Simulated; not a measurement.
# ErO6GaBa2, PBE +U: a self-consistent calculation at fixed positions

Program: an electronic-structure code (development build), plane waves with its own PAW datasets. The cell is a known structure type with other elements put in, at an estimated volume. It was generated, and needn't be a real material.

## Input

Lengths are in Å, energies in eV and positions fractional. Keys for the starting density, mixing and convergence are left out.

```yaml
crystal:
  lattice:
    - [0.0, 4.12977905, 4.12977905]
    - [4.12977905, 0.0, 4.12977905]
    - [4.12977905, 4.12977905, 0.0]
  atoms:
    - { symbol: Er, position: [0.5, 0.5, 0.5] }
    - { symbol: O, position: [0.765, 0.235, 0.235] }
    - { symbol: O, position: [0.235, 0.765, 0.235] }
    - { symbol: O, position: [0.235, 0.765, 0.765] }
    - { symbol: O, position: [0.765, 0.235, 0.765] }
    - { symbol: O, position: [0.235, 0.235, 0.765] }
    - { symbol: O, position: [0.765, 0.765, 0.235] }
    - { symbol: Ga, position: [0.0, 0.0, 0.0] }
    - { symbol: Ba, position: [0.25, 0.25, 0.25] }
    - { symbol: Ba, position: [0.75, 0.75, 0.75] }
kpoints:
  mp_grid: { grid: [4, 4, 4], shift: [0.0, 0.0, 0.0] }
magnetization:
  spin_polarized: true
scf:
  occupations: { method: fermi_dirac }
hamiltonian:
  pseudopotentials: { kind: paw }
  xc: pbe
  hubbard:
    projectors: atomic
    sites: [{ species: Er, l: f, u_eff: 4.79 }]
    double_counting: amf
basis:
  ecutwfc: 420
```

## Result

- Free energy: -31185.6304 eV per cell, -3118.5630 eV per atom (its zero depends on the PAW datasets)
- Energy extrapolated to zero smearing: -31185.5135 eV per cell
- Valence electrons: 91
- k-points at the start of the run: 36 (the crystal's symmetry wasn't imposed)
- Spin: collinear
- Total spin moment of the cell: about 1.3 μB

Electrons near each atom are the smooth valence density's integral over a sphere (radii in Å: Er 1.40, O 0.95, Ga 1.40, Ba 1.40). The spheres may overlap, only waves up to 11 Å⁻¹ are summed, and the values aren't ionic charges. The spin moments are the program's own, from other spheres that don't overlap.

| Atom | Electrons | Spin moment, μB |
|---|---|---|
| Er 1 | 20.26 | 2.88 |
| O 2 | 5.63 | -0.25 |
| O 3 | 5.63 | -0.25 |
| O 4 | 5.63 | -0.25 |
| O 5 | 5.63 | -0.25 |
| O 6 | 5.63 | -0.25 |
| O 7 | 5.63 | -0.25 |
| Ga 8 | 13.27 | -0.01 |
| Ba 9 | 7.39 | 0.00 |
| Ba 10 | 7.39 | 0.00 |

Eigenvalues of the Hubbard occupation matrices (spin up; spin down):

- Er 1 4f: 0.98 0.99 0.99 1.00 1.00 1.00 1.00; 0.01 0.03 0.03 1.00 1.00 1.00 1.00

Long-wave Fourier components of the smooth valence density, as its integral over the cell times exp(-iG·r), in electrons:

| h k l | d, Å | Re | Im |
|---|---|---|---|
| 0 0 1 | 4.769 | -4.09 | 0.00 |
| 0 1 0 | 4.769 | -4.08 | 0.00 |
| 1 0 0 | 4.769 | -4.09 | 0.00 |
| 1 1 1 | 4.769 | -4.09 | 0.00 |
| 0 1 1 | 4.130 | 27.2 | 0.00 |
| 1 0 1 | 4.130 | 27.2 | 0.00 |
| 1 1 0 | 4.130 | 27.2 | 0.00 |
| 0 1 -1 | 2.920 | 20.9 | 0.00 |
| 1 0 -1 | 2.920 | 21.0 | 0.00 |
| 1 1 2 | 2.920 | 21.0 | 0.00 |
| 1 2 1 | 2.920 | 20.9 | 0.00 |
| 1 -1 0 | 2.920 | 20.9 | 0.00 |
| 2 1 1 | 2.920 | 21.0 | 0.00 |
| 0 1 2 | 2.490 | -5.14 | 0.00 |

This state isn't known to be the ground state. An open f shell has many self-consistent states, and a run often ends in a higher one.
